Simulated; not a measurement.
# N2Si2C2Pt4Sn4, r2SCAN: a self-consistent calculation at fixed positions

Program: an electronic-structure code (development build), plane waves with its own PAW datasets. The cell is a stack of two films. It was generated, and needn't be a real material.

## Input

Lengths are in Å, energies in eV and positions fractional. Keys for the starting density, mixing and convergence are left out.

```yaml
crystal:
  lattice:
    - [3.609184, 0.090003, -0.091721]
    - [1.726646, -3.193364, 0.026524]
    - [-0.465499, -0.424195, 18.574027]
  atoms:
    - { symbol: "N", position: [0.052175, 0.630638, 0.072072] }
    - { symbol: "N", position: [0.426159, 0.921775, 0.183797] }
    - { symbol: Si, position: [0.7234, 0.32018, 0.046529] }
    - { symbol: Si, position: [0.050059, 0.618202, 0.149601] }
    - { symbol: C, position: [0.353371, 0.994334, 0.026614] }
    - { symbol: C, position: [0.694918, 0.323149, 0.125633] }
    - { symbol: Pt, position: [0.171416, 0.621317, 0.25953] }
    - { symbol: Pt, position: [0.187377, 0.59087, 0.655187] }
    - { symbol: Pt, position: [0.162235, 0.679128, 0.447417] }
    - { symbol: Pt, position: [0.167939, 0.653347, 0.827935] }
    - { symbol: Sn, position: [0.528752, 0.990274, 0.548552] }
    - { symbol: Sn, position: [0.469187, 0.978539, 0.936631] }
    - { symbol: Sn, position: [0.811055, 0.307229, 0.348259] }
    - { symbol: Sn, position: [0.798559, 0.307158, 0.743339] }
kpoints:
  mp_grid: { grid: [6, 6, 1], shift: [0.0, 0.5, 0.0] }
magnetization:
  spin_polarized: false
scf:
  occupations: { method: fermi_dirac, width: 0.0599 }
  lower_state_search: "off"
hamiltonian:
  pseudopotentials: { kind: paw }
  xc: r2scan
basis:
  ecutwfc: 500
```

## Result

- Free energy: -76836.1182 eV per cell, -5488.2942 eV per atom (its zero depends on the PAW datasets)
- Energy extrapolated to zero smearing: -76836.0862 eV per cell
- Valence electrons: 154
- k-points at the start of the run: 18
- Spin: not polarised

Electrons near each atom are the smooth valence density's integral over a sphere (radii in Å: N 1.02, Si 1.40, C 1.06, Pt 1.40, Sn 1.40). The spheres may overlap, only waves up to 11 Å⁻¹ are summed, and the values aren't ionic charges.

| Atom | Electrons |
|---|---|
| N 1 | 5.26 |
| N 2 | 4.59 |
| Si 3 | 5.06 |
| Si 4 | 6.05 |
| C 5 | 4.08 |
| C 6 | 4.15 |
| Pt 7 | 17.32 |
| Pt 8 | 17.07 |
| Pt 9 | 16.96 |
| Pt 10 | 17.07 |
| Sn 11 | 12.18 |
| Sn 12 | 12.84 |
| Sn 13 | 12.36 |
| Sn 14 | 12.50 |

Long-wave Fourier components of the smooth valence density, as its integral over the cell times exp(-iG·r), in electrons:

| h k l | d, Å | Re | Im |
|---|---|---|---|
| 0 0 1 | 18.543 | -9.33 | 4.47 |
| 0 0 2 | 9.272 | -11.6 | 6.25 |
| 0 0 3 | 6.181 | 0.23 | -0.88 |
| 0 0 4 | 4.636 | 4.16 | 0.22 |
| 0 0 5 | 3.709 | -2.56 | -12.1 |
| 0 1 0 | 3.233 | -18.1 | 21.5 |
| 1 0 0 | 3.212 | 9.41 | -26.2 |
| 0 1 1 | 3.209 | 8.84 | -2.00 |
| 1 0 -1 | 3.200 | -9.77 | 5.47 |
| 0 1 -1 | 3.162 | 8.76 | -3.78 |
| 1 0 1 | 3.131 | -4.90 | -1.05 |
| 1 0 -2 | 3.098 | -20.0 | -5.83 |
| 0 1 2 | 3.095 | 24.7 | 3.29 |
| 0 0 6 | 3.091 | -1.52 | 8.85 |

This state isn't known to be the ground state.
